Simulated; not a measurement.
# K2H8Al2, PBE: a self-consistent calculation at fixed positions

Program: an electronic-structure code (development build), plane waves with its own PAW datasets. The cell matches entry 1533793 of the Crystallography Open Database, at 1.030 times its volume per atom.

## Input

Lengths are in Å, energies in eV and positions fractional. Keys for the starting density, mixing and convergence are left out.

```yaml
crystal:
  lattice:
    - [0.0, 5.496375, 0.0]
    - [5.496375, 0.0, 0.0]
    - [2.748187, 2.748187, -6.393752]
  atoms:
    - { symbol: K, position: [0.375, 0.125, 0.75] }
    - { symbol: K, position: [0.625, 0.875, 0.25] }
    - { symbol: H, position: [0.8952, 0.7999, 0.9182] }
    - { symbol: H, position: [0.2999, 0.1866, 0.4182] }
    - { symbol: H, position: [0.6866, 0.2819, 0.9182] }
    - { symbol: H, position: [0.7819, 0.3952, 0.4182] }
    - { symbol: H, position: [0.1048, 0.2001, 0.0818] }
    - { symbol: H, position: [0.7001, 0.8134, 0.5818] }
    - { symbol: H, position: [0.3134, 0.7181, 0.0818] }
    - { symbol: H, position: [0.2181, 0.6048, 0.5818] }
    - { symbol: Al, position: [0.875, 0.625, 0.75] }
    - { symbol: Al, position: [0.125, 0.375, 0.25] }
kpoints:
  mp_grid: { grid: [4, 4, 3], shift: [0.5, 0.5, 0.5] }
magnetization:
  spin_polarized: false
scf:
  occupations: { method: fermi_dirac }
  lower_state_search: "off"
hamiltonian:
  pseudopotentials: { kind: paw }
  xc: pbe
basis:
  ecutwfc: 420
```

## Result

- Free energy: -4277.9864 eV per cell, -356.4989 eV per atom (its zero depends on the PAW datasets)
- Energy extrapolated to zero smearing: -4277.9864 eV per cell
- Valence electrons: 32
- k-points at the start of the run: 24
- Spin: not polarised

Electrons near each atom are the smooth valence density's integral over a sphere (radii in Å: K 1.40, H 0.66, Al 1.40). The spheres may overlap, only waves up to 11 Å⁻¹ are summed, and the values aren't ionic charges.

| Atom | Electrons |
|---|---|
| K 1 | 7.84 |
| K 2 | 7.84 |
| H 3 | 0.62 |
| H 4 | 0.62 |
| H 5 | 0.62 |
| H 6 | 0.62 |
| H 7 | 0.62 |
| H 8 | 0.62 |
| H 9 | 0.62 |
| H 10 | 0.62 |
| Al 11 | 1.87 |
| Al 12 | 1.87 |

Long-wave Fourier components of the smooth valence density, as its integral over the cell times exp(-iG·r), in electrons:

| h k l | d, Å | Re | Im |
|---|---|---|---|
| 0 1 0 | 5.050 | 7.07 | 0.00 |
| 0 1 1 | 5.050 | 7.07 | 0.00 |
| 1 0 0 | 5.050 | -7.07 | 0.00 |
| 1 0 1 | 5.050 | 7.07 | 0.00 |
| 0 1 2 | 3.368 | -4.97 | 0.00 |
| 0 1 -1 | 3.368 | -4.97 | 0.00 |
| 1 0 2 | 3.368 | 4.97 | 0.00 |
| 1 0 -1 | 3.368 | -4.97 | 0.00 |
| 1 -1 1 | 3.321 | 12.1 | 0.00 |
| 1 -1 -1 | 3.321 | -12.1 | 0.00 |
| 1 1 0 | 3.321 | -12.1 | 0.00 |
| 1 1 2 | 3.321 | 12.1 | 0.00 |
| 0 0 2 | 3.197 | -8.67 | 0.00 |
| 0 2 1 | 2.748 | 7.79 | 0.00 |

This state isn't known to be the ground state.
